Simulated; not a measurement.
# Y2InTaO6, PBE: a self-consistent calculation at fixed positions

Program: an electronic-structure code (development build), plane waves with its own PAW datasets. The cell is a known structure type with other elements put in, at an estimated volume. It was generated, and needn't be a real material.

## Input

Lengths are in Å, energies in eV and positions fractional. Keys for the starting density, mixing and convergence are left out.

```yaml
crystal:
  lattice:
    - [0.0, 5.719246, 0.0]
    - [5.719246, 0.0, 0.0]
    - [2.859623, 2.859623, -4.054585]
  atoms:
    - { symbol: "Y", position: [0.75, 0.25, 0.5] }
    - { symbol: "Y", position: [0.25, 0.75, 0.5] }
    - { symbol: In, position: [0.0, 0.0, 0.0] }
    - { symbol: Ta, position: [0.5, 0.5, 0.0] }
    - { symbol: O, position: [0.2641, 0.2641, 0.4718] }
    - { symbol: O, position: [0.7359, 0.7359, 0.5282] }
    - { symbol: O, position: [0.28, 0.2229, 0.0] }
    - { symbol: O, position: [0.2229, 0.72, 0.0] }
    - { symbol: O, position: [0.72, 0.7771, 0.0] }
    - { symbol: O, position: [0.7771, 0.28, 0.0] }
kpoints:
  mp_grid: { grid: [4, 4, 5], shift: [0.0, 0.0, 0.0] }
magnetization:
  spin_polarized: false
scf:
  occupations: { method: methfessel_paxton, width: 0.0353 }
  lower_state_search: "off"
hamiltonian:
  pseudopotentials: { kind: paw }
  xc: pbe
basis:
  ecutwfc: 420
```

## Result

- Free energy: -26638.8604 eV per cell, -2663.8860 eV per atom (its zero depends on the PAW datasets)
- Energy extrapolated to zero smearing: -26638.8606 eV per cell
- Valence electrons: 84
- k-points at the start of the run: 42
- Spin: not polarised

Electrons near each atom are the smooth valence density's integral over a sphere (radii in Å: Y 1.40, In 1.40, Ta 1.40, O 0.95). The spheres may overlap, only waves up to 11 Å⁻¹ are summed, and the values aren't ionic charges.

| Atom | Electrons |
|---|---|
| Y 1 | 8.70 |
| Y 2 | 8.70 |
| In 3 | 12.08 |
| Ta 4 | 12.12 |
| O 5 | 5.75 |
| O 6 | 5.75 |
| O 7 | 5.73 |
| O 8 | 5.73 |
| O 9 | 5.73 |
| O 10 | 5.73 |

Long-wave Fourier components of the smooth valence density, as its integral over the cell times exp(-iG·r), in electrons:

| h k l | d, Å | Re | Im |
|---|---|---|---|
| 0 1 0 | 4.674 | -0.54 | 0.00 |
| 0 1 1 | 4.674 | -0.55 | 0.00 |
| 1 0 0 | 4.674 | -0.55 | 0.00 |
| 1 0 1 | 4.674 | -0.55 | 0.00 |
| 0 0 1 | 4.055 | 14.5 | 0.00 |
| 1 1 1 | 4.044 | 13.7 | 0.00 |
| 1 -1 0 | 4.044 | 13.7 | 0.00 |
| 1 1 0 | 2.863 | 14.1 | 0.00 |
| 1 1 2 | 2.863 | 14.1 | 0.00 |
| 1 -1 1 | 2.863 | 14.1 | 0.00 |
| 1 -1 -1 | 2.863 | 14.1 | 0.00 |
| 0 2 1 | 2.860 | 15.5 | 0.00 |
| 2 0 1 | 2.860 | 15.5 | 0.00 |
| 0 1 2 | 2.444 | 3.16 | 0.00 |

This state isn't known to be the ground state.
